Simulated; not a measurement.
# Cu2S2Fe2O2, PBE +U: a self-consistent calculation at fixed positions

Program: an electronic-structure code (development build), plane waves with its own PAW datasets. The cell matches entry 7129253 of the Crystallography Open Database, at 0.974 times its volume per atom.

## Input

Lengths are in Å, energies in eV and positions fractional. Keys for the starting density, mixing and convergence are left out.

```yaml
crystal:
  lattice:
    - [3.78872634, 0.0, 0.0]
    - [0.0, 3.78872634, 0.0]
    - [0.0, 0.0, 8.56996237]
  atoms:
    - { symbol: Cu, position: [0.75, 0.25, 0.5], spin: 1.0 }
    - { symbol: Cu, position: [0.25, 0.75, 0.5], spin: -1.0 }
    - { symbol: S, position: [0.25, 0.25, 0.3442] }
    - { symbol: S, position: [0.75, 0.75, 0.6558] }
    - { symbol: Fe, position: [0.25, 0.75, 0.0], spin: 4.0 }
    - { symbol: Fe, position: [0.75, 0.25, 0.0], spin: -4.0 }
    - { symbol: O, position: [0.25, 0.25, 0.9256] }
    - { symbol: O, position: [0.75, 0.75, 0.0744] }
kpoints:
  mp_grid: { grid: [5, 5, 2], shift: [0.0, 0.0, 0.0] }
magnetization:
  spin_polarized: true
scf:
  occupations: { method: cold, width: 0.0373 }
hamiltonian:
  pseudopotentials: { kind: paw }
  xc: pbe
  hubbard:
    projectors: atomic
    sites: [{ species: Fe, l: d, u: 6.34, j: 0.89 }]
basis:
  ecutwfc: 420
```

## Result

- Free energy: -25144.6998 eV per cell, -3143.0875 eV per atom (its zero depends on the PAW datasets)
- Energy extrapolated to zero smearing: -25144.7005 eV per cell
- Valence electrons: 94
- k-points at the start of the run: 12
- Spin: collinear
- Total spin moment of the cell: about 0.0 μB

Electrons near each atom are the smooth valence density's integral over a sphere (radii in Å: Cu 1.40, S 1.32, Fe 1.40, O 0.95). The spheres may overlap, only waves up to 11 Å⁻¹ are summed, and the values aren't ionic charges. The spin moments are the program's own, from other spheres that don't overlap.

| Atom | Electrons | Spin moment, μB |
|---|---|---|
| Cu 1 | 18.86 | 0.01 |
| Cu 2 | 18.86 | -0.01 |
| S 3 | 5.33 | 0.00 |
| S 4 | 5.33 | 0.00 |
| Fe 5 | 15.74 | 3.29 |
| Fe 6 | 15.74 | -3.29 |
| O 7 | 5.74 | 0.00 |
| O 8 | 5.74 | 0.00 |

Long-wave Fourier components of the smooth valence density, as its integral over the cell times exp(-iG·r), in electrons:

| h k l | d, Å | Re | Im |
|---|---|---|---|
| 0 0 1 | 8.570 | -1.90 | 0.00 |
| 0 0 2 | 4.285 | 62.2 | 0.00 |
| 0 1 1 | 3.465 | -0.85 | 0.00 |
| 0 1 -1 | 3.465 | 0.85 | 0.00 |
| 1 0 1 | 3.465 | -0.85 | 0.00 |
| 1 0 -1 | 3.465 | 0.85 | 0.00 |
| 0 0 3 | 2.857 | -0.47 | 0.00 |
| 0 1 2 | 2.838 | 11.3 | 0.00 |
| 0 1 -2 | 2.838 | -11.3 | 0.00 |
| 1 0 2 | 2.838 | 11.3 | 0.00 |
| 1 0 -2 | 2.838 | -11.3 | 0.00 |
| 1 1 0 | 2.679 | 36.2 | 0.00 |
| 1 -1 0 | 2.679 | -36.2 | 0.00 |
| 1 1 1 | 2.557 | -11.2 | 0.00 |

This state isn't known to be the ground state.
